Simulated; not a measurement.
# BiGd2Tl, PBE: a self-consistent calculation at fixed positions

Program: an electronic-structure code (development build), plane waves with its own PAW datasets. The cell is a known structure type with other elements put in, then strained and with its atoms displaced. It was generated, and needn't be a real material.

## Input

Lengths are in Å, energies in eV and positions fractional. Keys for the starting density, mixing and convergence are left out.

```yaml
crystal:
  lattice:
    - [1.231231, -4.296122, 0.002881]
    - [1.225331, -1.96708, -3.793854]
    - [8.092713, 0.03933, 0.036398]
  atoms:
    - { symbol: Bi, position: [0.490918, 0.538439, 0.493874] }
    - { symbol: Gd, position: [0.754503, 0.733505, 0.755737] }
    - { symbol: Gd, position: [0.267279, 0.295252, 0.241282] }
    - { symbol: Tl, position: [0.000997, 0.012172, 0.991468] }
kpoints:
  mp_grid: { grid: [5, 5, 3], shift: [0.5, 0.0, 0.0] }
magnetization:
  spin_polarized: false
scf:
  occupations: { method: fermi_dirac }
  lower_state_search: "off"
hamiltonian:
  pseudopotentials: { kind: paw }
  xc: pbe
basis:
  ecutwfc: 420
```

## Result

- Free energy: -42492.9574 eV per cell, -10623.2393 eV per atom (its zero depends on the PAW datasets)
- Energy extrapolated to zero smearing: -42492.0708 eV per cell
- Valence electrons: 64
- k-points at the start of the run: 38
- Spin: not polarised

Electrons near each atom are the smooth valence density's integral over a sphere (radii in Å: Bi 1.40, Gd 1.40, Tl 1.40). The spheres may overlap, only waves up to 11 Å⁻¹ are summed, and the values aren't ionic charges.

| Atom | Electrons |
|---|---|
| Bi 1 | 13.00 |
| Gd 2 | 15.80 |
| Gd 3 | 15.80 |
| Tl 4 | 11.42 |

Long-wave Fourier components of the smooth valence density, as its integral over the cell times exp(-iG·r), in electrons:

| h k l | d, Å | Re | Im |
|---|---|---|---|
| 0 0 1 | 7.689 | -0.35 | 0.12 |
| 0 0 2 | 3.845 | -6.40 | 1.24 |
| 1 0 0 | 3.817 | -2.31 | -0.56 |
| 1 1 1 | 3.804 | 3.44 | 0.50 |
| 0 1 0 | 3.798 | -5.86 | 2.16 |
| 1 1 0 | 3.668 | -5.63 | 1.30 |
| 1 0 1 | 3.665 | -6.43 | 2.76 |
| 0 1 1 | 3.646 | -6.28 | -0.18 |
| 1 0 -1 | 3.216 | 37.9 | -2.00 |
| 0 1 -1 | 3.207 | 36.9 | -5.45 |
| 1 1 2 | 3.199 | 37.4 | -3.77 |
| 1 1 -1 | 2.970 | -6.58 | 1.77 |
| 1 0 2 | 2.961 | -2.02 | -0.30 |
| 0 1 2 | 2.950 | 1.24 | 1.32 |

This state isn't known to be the ground state.
